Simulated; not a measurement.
# CuC2N2Se2, r2SCAN: a self-consistent calculation at fixed positions

Program: an electronic-structure code (development build), plane waves with its own PAW datasets. The cell is a known structure type with other elements put in, at an estimated volume. It was generated, and needn't be a real material.

## Input

Lengths are in Å, energies in eV and positions fractional. Keys for the starting density, mixing and convergence are left out.

```yaml
crystal:
  lattice:
    - [4.051116, 0.0, 0.0]
    - [1.717831, 5.366273, 0.0]
    - [0.53924, 1.143231, 6.148531]
  atoms:
    - { symbol: Cu, position: [0.0, 0.0, 0.0] }
    - { symbol: C, position: [0.22451, 0.51547, 0.78756] }
    - { symbol: C, position: [0.77549, 0.48453, 0.21244] }
    - { symbol: "N", position: [0.84415, 0.28463, 0.15861] }
    - { symbol: "N", position: [0.15585, 0.71537, 0.84139] }
    - { symbol: Se, position: [0.32667, 0.22294, 0.71543] }
    - { symbol: Se, position: [0.67333, 0.77706, 0.28457] }
kpoints:
  mp_grid: { grid: [5, 4, 3], shift: [0.0, 0.5, 0.0] }
magnetization:
  spin_polarized: false
scf:
  occupations: { method: fermi_dirac }
  lower_state_search: "off"
hamiltonian:
  pseudopotentials: { kind: paw }
  xc: r2scan
basis:
  ecutwfc: 500
```

## Result

- Free energy: -18857.6982 eV per cell, -2693.9569 eV per atom (its zero depends on the PAW datasets)
- Energy extrapolated to zero smearing: -18857.6555 eV per cell
- Valence electrons: 69
- k-points at the start of the run: 30
- Spin: not polarised

Electrons near each atom are the smooth valence density's integral over a sphere (radii in Å: Cu 1.40, C 1.06, N 1.02, Se 1.40). The spheres may overlap, only waves up to 11 Å⁻¹ are summed, and the values aren't ionic charges.

| Atom | Electrons |
|---|---|
| Cu 1 | 18.63 |
| C 2 | 4.78 |
| C 3 | 4.78 |
| N 4 | 5.31 |
| N 5 | 5.31 |
| Se 6 | 15.39 |
| Se 7 | 15.39 |

Long-wave Fourier components of the smooth valence density, as its integral over the cell times exp(-iG·r), in electrons:

| h k l | d, Å | Re | Im |
|---|---|---|---|
| 0 0 1 | 6.149 | 17.9 | 0.00 |
| 0 1 0 | 5.276 | 13.5 | 0.00 |
| 0 1 1 | 4.423 | 31.1 | 0.00 |
| 1 0 0 | 3.857 | 9.74 | 0.00 |
| 0 1 -1 | 3.685 | -3.94 | 0.00 |
| 1 1 0 | 3.671 | -2.46 | 0.00 |
| 1 1 1 | 3.388 | 6.39 | 0.00 |
| 1 0 1 | 3.307 | 49.1 | 0.00 |
| 1 0 -1 | 3.228 | -9.67 | 0.00 |
| 0 0 2 | 3.074 | -12.1 | 0.00 |
| 1 1 -1 | 2.960 | 35.9 | 0.00 |
| 0 1 2 | 2.897 | 0.57 | 0.00 |
| 1 -1 0 | 2.751 | 23.4 | 0.00 |
| 0 2 0 | 2.638 | -7.07 | 0.00 |

This state isn't known to be the ground state.
